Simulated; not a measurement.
# BrBi2TmIn4, r2SCAN: a self-consistent calculation at fixed positions

Program: an electronic-structure code (development build), plane waves with its own PAW datasets. The cell is a known structure type with other elements put in, at an estimated volume. It was generated, and needn't be a real material.

## Input

Lengths are in Å, energies in eV and positions fractional. Keys for the starting density, mixing and convergence are left out.

```yaml
crystal:
  lattice:
    - [4.32246461, 0.0, 0.0]
    - [0.0, 4.32246461, 0.0]
    - [0.0, 0.0, 10.17018007]
  atoms:
    - { symbol: Br, position: [0.0, 0.0, 0.5] }
    - { symbol: Bi, position: [0.5, 0.5, 0.7257] }
    - { symbol: Bi, position: [0.5, 0.5, 0.2743] }
    - { symbol: Tm, position: [0.0, 0.0, 0.0] }
    - { symbol: In, position: [0.5, 0.0, 0.847] }
    - { symbol: In, position: [0.0, 0.5, 0.847] }
    - { symbol: In, position: [0.5, 0.0, 0.153] }
    - { symbol: In, position: [0.0, 0.5, 0.153] }
kpoints:
  mp_grid: { grid: [4, 4, 2], shift: [0.0, 0.0, 0.5] }
magnetization:
  spin_polarized: false
scf:
  occupations: { method: gaussian, width: 0.2391 }
hamiltonian:
  pseudopotentials: { kind: paw }
  xc: r2scan
basis:
  ecutwfc: 500
```

## Result

- Free energy: -62972.2214 eV per cell, -7871.5277 eV per atom (its zero depends on the PAW datasets)
- Energy extrapolated to zero smearing: -62972.0860 eV per cell
- Valence electrons: 112
- k-points at the start of the run: 16 (the crystal's symmetry wasn't imposed)
- Spin: not polarised

Electrons near each atom are the smooth valence density's integral over a sphere (radii in Å: Br 1.40, Bi 1.40, Tm 1.40, In 1.40). The spheres may overlap, only waves up to 11 Å⁻¹ are summed, and the values aren't ionic charges.

| Atom | Electrons |
|---|---|
| Br 1 | 6.03 |
| Bi 2 | 13.34 |
| Bi 3 | 13.34 |
| Tm 4 | 21.68 |
| In 5 | 12.11 |
| In 6 | 12.11 |
| In 7 | 12.11 |
| In 8 | 12.11 |

Long-wave Fourier components of the smooth valence density, as its integral over the cell times exp(-iG·r), in electrons:

| h k l | d, Å | Re | Im |
|---|---|---|---|
| 0 0 1 | 10.170 | 39.3 | 0.00 |
| 0 0 2 | 5.085 | -11.3 | 0.00 |
| 0 1 0 | 4.322 | 2.23 | 0.00 |
| 1 0 0 | 4.322 | 2.23 | 0.00 |
| 0 1 1 | 3.978 | 16.9 | 0.00 |
| 0 1 -1 | 3.978 | 16.9 | 0.00 |
| 1 0 1 | 3.978 | 16.9 | 0.00 |
| 1 0 -1 | 3.978 | 16.9 | 0.00 |
| 0 0 3 | 3.390 | -11.2 | 0.00 |
| 0 1 2 | 3.293 | 36.6 | 0.00 |
| 0 1 -2 | 3.293 | 36.6 | 0.00 |
| 1 0 2 | 3.293 | 36.6 | 0.00 |
| 1 0 -2 | 3.293 | 36.6 | 0.00 |
| 1 1 0 | 3.056 | 4.39 | 0.00 |

This state isn't known to be the ground state.
